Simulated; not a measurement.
# Tb2Ta2O8, r2SCAN +U: a self-consistent calculation at fixed positions

Program: an electronic-structure code (development build), plane waves with its own PAW datasets. The cell is a known structure type with other elements put in, at an estimated volume. It was generated, and needn't be a real material.

## Input

Lengths are in Å, energies in eV and positions fractional. Keys for the starting density, mixing and convergence are left out.

```yaml
crystal:
  lattice:
    - [-0.509261, 0.0, 5.083357]
    - [5.509002, 0.0, 0.0]
    - [2.499871, 5.612175, 2.541678]
  atoms:
    - { symbol: Tb, position: [0.88264, 0.13264, 0.23472] }
    - { symbol: Tb, position: [0.11736, 0.86736, 0.76528] }
    - { symbol: Ta, position: [0.34936, 0.59936, 0.30128] }
    - { symbol: Ta, position: [0.65064, 0.40064, 0.69872] }
    - { symbol: O, position: [0.49997, 0.29667, 0.43606] }
    - { symbol: O, position: [0.06397, 0.76727, 0.43606] }
    - { symbol: O, position: [0.50003, 0.70333, 0.56394] }
    - { symbol: O, position: [0.93603, 0.23273, 0.56394] }
    - { symbol: O, position: [0.78232, 0.44552, 0.91276] }
    - { symbol: O, position: [0.30492, 0.14172, 0.91276] }
    - { symbol: O, position: [0.21768, 0.55448, 0.08724] }
    - { symbol: O, position: [0.69508, 0.85828, 0.08724] }
kpoints:
  mp_grid: { grid: [4, 4, 3], shift: [0.5, 0.0, 0.0] }
magnetization:
  spin_polarized: false
scf:
  occupations: { method: fermi_dirac }
hamiltonian:
  pseudopotentials: { kind: paw }
  xc: r2scan
  hubbard:
    projectors: all-electron-ortho-atomic
    sites: [{ species: Tb, l: f, u_eff: 5.14 }]
basis:
  ecutwfc: 500
```

## Result

- Free energy: -44359.5815 eV per cell, -3696.6318 eV per atom (its zero depends on the PAW datasets)
- Energy extrapolated to zero smearing: -44359.5815 eV per cell
- Valence electrons: 112
- k-points at the start of the run: 24
- Spin: not polarised

Electrons near each atom are the smooth valence density's integral over a sphere (radii in Å: Tb 1.40, Ta 1.40, O 0.95). The spheres may overlap, only waves up to 11 Å⁻¹ are summed, and the values aren't ionic charges.

| Atom | Electrons |
|---|---|
| Tb 1 | 16.58 |
| Tb 2 | 16.58 |
| Ta 3 | 12.04 |
| Ta 4 | 12.04 |
| O 5 | 5.79 |
| O 6 | 5.79 |
| O 7 | 5.79 |
| O 8 | 5.79 |
| O 9 | 5.81 |
| O 10 | 5.81 |
| O 11 | 5.81 |
| O 12 | 5.81 |

Eigenvalues of the Hubbard occupation matrices (for one spin):

- Tb 1 4f: 0.01 0.01 0.02 1.00 1.00 1.00 1.00
- Tb 2 4f: 0.01 0.01 0.02 1.00 1.00 1.00 1.00

Long-wave Fourier components of the smooth valence density, as its integral over the cell times exp(-iG·r), in electrons:

| h k l | d, Å | Re | Im |
|---|---|---|---|
| 0 0 1 | 5.612 | -4.85 | 0.00 |
| 0 1 0 | 4.926 | -0.60 | 0.00 |
| 0 1 1 | 4.926 | 0.60 | 0.00 |
| 1 0 0 | 4.631 | 8.70 | 0.00 |
| 1 0 1 | 4.631 | 8.70 | 0.00 |
| 1 -1 -1 | 3.218 | -38.5 | 0.00 |
| 1 -1 1 | 3.218 | 38.5 | 0.00 |
| 0 1 -1 | 3.090 | 8.29 | 0.00 |
| 0 1 2 | 3.090 | -8.29 | 0.00 |
| 1 0 2 | 3.013 | -0.41 | 0.00 |
| 1 0 -1 | 3.013 | -0.41 | 0.00 |
| 1 1 0 | 3.003 | 34.8 | 0.00 |
| 1 1 2 | 3.003 | -34.8 | 0.00 |
| 0 0 2 | 2.806 | -10.9 | 0.00 |

This state isn't known to be the ground state.
